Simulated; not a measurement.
# Ge10B5Li20, a composed functional: a self-consistent calculation at fixed positions

Program: an electronic-structure code (development build), plane waves with its own PAW datasets. The cell is a slab in vacuum. It was generated, and needn't be a real material.

## Input

Lengths are in Å, energies in eV and positions fractional. Keys for the starting density, mixing and convergence are left out.

```yaml
crystal:
  lattice:
    - [4.406595, 0.0, 0.0]
    - [2.203756, 3.828191, 0.0]
    - [0.0, 0.0, 40.59236]
  atoms:
    - { symbol: Ge, position: [0.755879, 0.600913, 0.048549] }
    - { symbol: Ge, position: [0.071762, 0.007945, 0.194405] }
    - { symbol: Ge, position: [0.385976, 0.361241, 0.340526] }
    - { symbol: Ge, position: [0.780338, 0.626403, 0.484879] }
    - { symbol: Ge, position: [0.17591, 0.975935, 0.636153] }
    - { symbol: Ge, position: [0.089322, 0.965023, 0.142513] }
    - { symbol: Ge, position: [0.48295, 0.294856, 0.283577] }
    - { symbol: Ge, position: [0.783735, 0.663192, 0.434452] }
    - { symbol: Ge, position: [0.194904, 0.946792, 0.576519] }
    - { symbol: Ge, position: [0.528094, 0.314928, 0.723528] }
    - { symbol: B, position: [0.043457, 0.01529, 0.074859] }
    - { symbol: B, position: [0.415312, 0.323139, 0.213979] }
    - { symbol: B, position: [0.73819, 0.735975, 0.365077] }
    - { symbol: B, position: [0.06269, 0.971722, 0.513211] }
    - { symbol: B, position: [0.507979, 0.292574, 0.661441] }
    - { symbol: Li, position: [0.362231, 0.322551, 0.093667] }
    - { symbol: Li, position: [0.721189, 0.685651, 0.238892] }
    - { symbol: Li, position: [0.189886, 0.956887, 0.385564] }
    - { symbol: Li, position: [0.480893, 0.352788, 0.533957] }
    - { symbol: Li, position: [0.779543, 0.807061, 0.682292] }
    - { symbol: Li, position: [0.427608, 0.326837, 0.026093] }
    - { symbol: Li, position: [0.720757, 0.713552, 0.177531] }
    - { symbol: Li, position: [0.115688, 0.006188, 0.322597] }
    - { symbol: Li, position: [0.455531, 0.299246, 0.473182] }
    - { symbol: Li, position: [0.821496, 0.609638, 0.615206] }
    - { symbol: Li, position: [0.013937, 0.097427, 0.009932] }
    - { symbol: Li, position: [0.413882, 0.361344, 0.16331] }
    - { symbol: Li, position: [0.771647, 0.695236, 0.315903] }
    - { symbol: Li, position: [0.068345, 0.990733, 0.457719] }
    - { symbol: Li, position: [0.438084, 0.26582, 0.616614] }
    - { symbol: Li, position: [0.678602, 0.737449, 0.109432] }
    - { symbol: Li, position: [0.090474, 0.02082, 0.254245] }
    - { symbol: Li, position: [0.454367, 0.308518, 0.403122] }
    - { symbol: Li, position: [0.85231, 0.652118, 0.543663] }
    - { symbol: Li, position: [0.137513, 0.0052, 0.703884] }
kpoints:
  mp_grid: { grid: [5, 5, 1], shift: [0.0, 0.0, 0.0] }
magnetization:
  spin_polarized: false
scf:
  occupations: { method: fermi_dirac }
  lower_state_search: "off"
hamiltonian:
  pseudopotentials: { kind: paw }
  xc: { exchange: rpbe, correlation: pbe }
basis:
  ecutwfc: 420
```

## Result

- Free energy: -47889.3101 eV per cell, -1368.2660 eV per atom (its zero depends on the PAW datasets)
- Energy extrapolated to zero smearing: -47889.1101 eV per cell
- Valence electrons: 215
- k-points at the start of the run: 13
- Spin: not polarised

Electrons near each atom are the smooth valence density's integral over a sphere (radii in Å: Ge 1.40, B 1.15, Li 1.40). The spheres may overlap, only waves up to 11 Å⁻¹ are summed, and the values aren't ionic charges.

| Atom | Electrons |
|---|---|
| Ge 1 | 12.80 |
| Ge 2 | 13.20 |
| Ge 3 | 12.99 |
| Ge 4 | 13.29 |
| Ge 5 | 12.93 |
| Ge 6 | 13.23 |
| Ge 7 | 12.94 |
| Ge 8 | 13.27 |
| Ge 9 | 12.86 |
| Ge 10 | 12.64 |
| B 11 | 2.20 |
| B 12 | 2.28 |
| B 13 | 2.30 |
| B 14 | 2.29 |
| B 15 | 2.38 |
| Li 16 | 2.61 |
| Li 17 | 2.64 |
| Li 18 | 2.71 |
| Li 19 | 2.71 |
| Li 20 | 2.91 |
| Li 21 | 2.71 |
| Li 22 | 2.91 |
| Li 23 | 2.84 |
| Li 24 | 2.88 |
| Li 25 | 2.79 |
| Li 26 | 2.58 |
| Li 27 | 3.11 |
| Li 28 | 3.12 |
| Li 29 | 3.00 |
| Li 30 | 3.38 |
| Li 31 | 2.79 |
| Li 32 | 2.80 |
| Li 33 | 2.72 |
| Li 34 | 2.85 |
| Li 35 | 2.74 |

Long-wave Fourier components of the smooth valence density, as its integral over the cell times exp(-iG·r), in electrons:

| h k l | d, Å | Re | Im |
|---|---|---|---|
| 0 0 1 | 40.592 | -49.1 | -48.3 |
| 0 0 2 | 20.296 | -1.77 | -44.8 |
| 0 0 3 | 13.531 | 10.3 | -12.4 |
| 0 0 4 | 10.148 | -1.70 | 4.65 |
| 0 0 5 | 8.118 | -7.41 | -8.84 |
| 0 0 6 | 6.765 | 12.7 | -0.25 |
| 0 0 7 | 5.799 | 9.17 | -44.9 |
| 0 0 8 | 5.074 | -13.1 | 6.57 |
| 0 0 9 | 4.510 | -17.7 | -6.39 |
| 0 0 10 | 4.059 | -13.7 | -11.2 |
| 0 1 0 | 3.828 | 10.0 | -0.37 |
| 1 1 0 | 3.819 | 12.7 | -8.71 |
| 1 0 0 | 3.819 | -0.07 | -3.94 |
| 0 1 1 | 3.811 | 2.40 | -2.80 |

This state isn't known to be the ground state.
